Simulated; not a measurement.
# Sb2Te2I2, r2SCAN: a self-consistent calculation at fixed positions

Program: an electronic-structure code (development build), plane waves with its own PAW datasets. The cell is strained, with displaced atoms. It was generated, and needn't be a real material.

## Input

Lengths are in Å, energies in eV and positions fractional. Keys for the starting density, mixing and convergence are left out.

```yaml
crystal:
  lattice:
    - [7.750904, 0.051015, -0.040854]
    - [0.437879, 5.930365, 3.824944]
    - [-1.234378, -1.030839, 3.85409]
  atoms:
    - { symbol: Sb, position: [0.758186, 0.507077, 0.628392] }
    - { symbol: Sb, position: [0.248509, 0.481348, 0.379303] }
    - { symbol: Te, position: [0.080244, 0.25316, 0.907942] }
    - { symbol: Te, position: [0.9051, 0.753877, 0.097683] }
    - { symbol: I, position: [0.623806, 0.209634, 0.216393] }
    - { symbol: I, position: [0.351595, 0.803529, 0.788947] }
kpoints:
  mp_grid: { grid: [3, 3, 5], shift: [0.5, 0.0, 0.0] }
magnetization:
  spin_polarized: false
scf:
  occupations: { method: gaussian, width: 0.0154 }
  lower_state_search: "off"
hamiltonian:
  pseudopotentials: { kind: paw }
  xc: r2scan
basis:
  ecutwfc: 500
```

## Result

- Free energy: -42045.3027 eV per cell, -7007.5504 eV per atom (its zero depends on the PAW datasets)
- Energy extrapolated to zero smearing: -42045.3027 eV per cell
- Valence electrons: 96
- k-points at the start of the run: 23
- Spin: not polarised

Electrons near each atom are the smooth valence density's integral over a sphere (radii in Å: Sb 1.40, Te 1.40, I 1.40). The spheres may overlap, only waves up to 11 Å⁻¹ are summed, and the values aren't ionic charges.

| Atom | Electrons |
|---|---|
| Sb 1 | 12.95 |
| Sb 2 | 12.87 |
| Te 3 | 14.12 |
| Te 4 | 14.05 |
| I 5 | 15.08 |
| I 6 | 15.06 |

Long-wave Fourier components of the smooth valence density, as its integral over the cell times exp(-iG·r), in electrons:

| h k l | d, Å | Re | Im |
|---|---|---|---|
| 1 0 0 | 7.293 | 5.13 | -0.43 |
| 0 1 0 | 6.712 | -17.2 | -1.28 |
| 1 1 0 | 5.389 | -1.36 | 0.16 |
| 1 -1 0 | 4.585 | -10.0 | -2.08 |
| 1 0 -1 | 3.940 | 2.19 | -1.40 |
| 0 1 1 | 3.845 | 5.23 | 0.86 |
| 1 -1 -1 | 3.810 | 9.53 | 2.88 |
| 0 0 1 | 3.787 | 9.16 | -0.04 |
| 2 0 0 | 3.647 | -13.5 | 1.20 |
| 2 1 0 | 3.445 | -21.5 | -3.93 |
| 0 2 0 | 3.356 | -19.9 | 3.79 |
| 1 2 0 | 3.254 | 7.46 | 0.06 |
| 2 0 -1 | 3.216 | 31.2 | 2.92 |
| 1 1 1 | 3.101 | 34.6 | 0.24 |

This state isn't known to be the ground state.
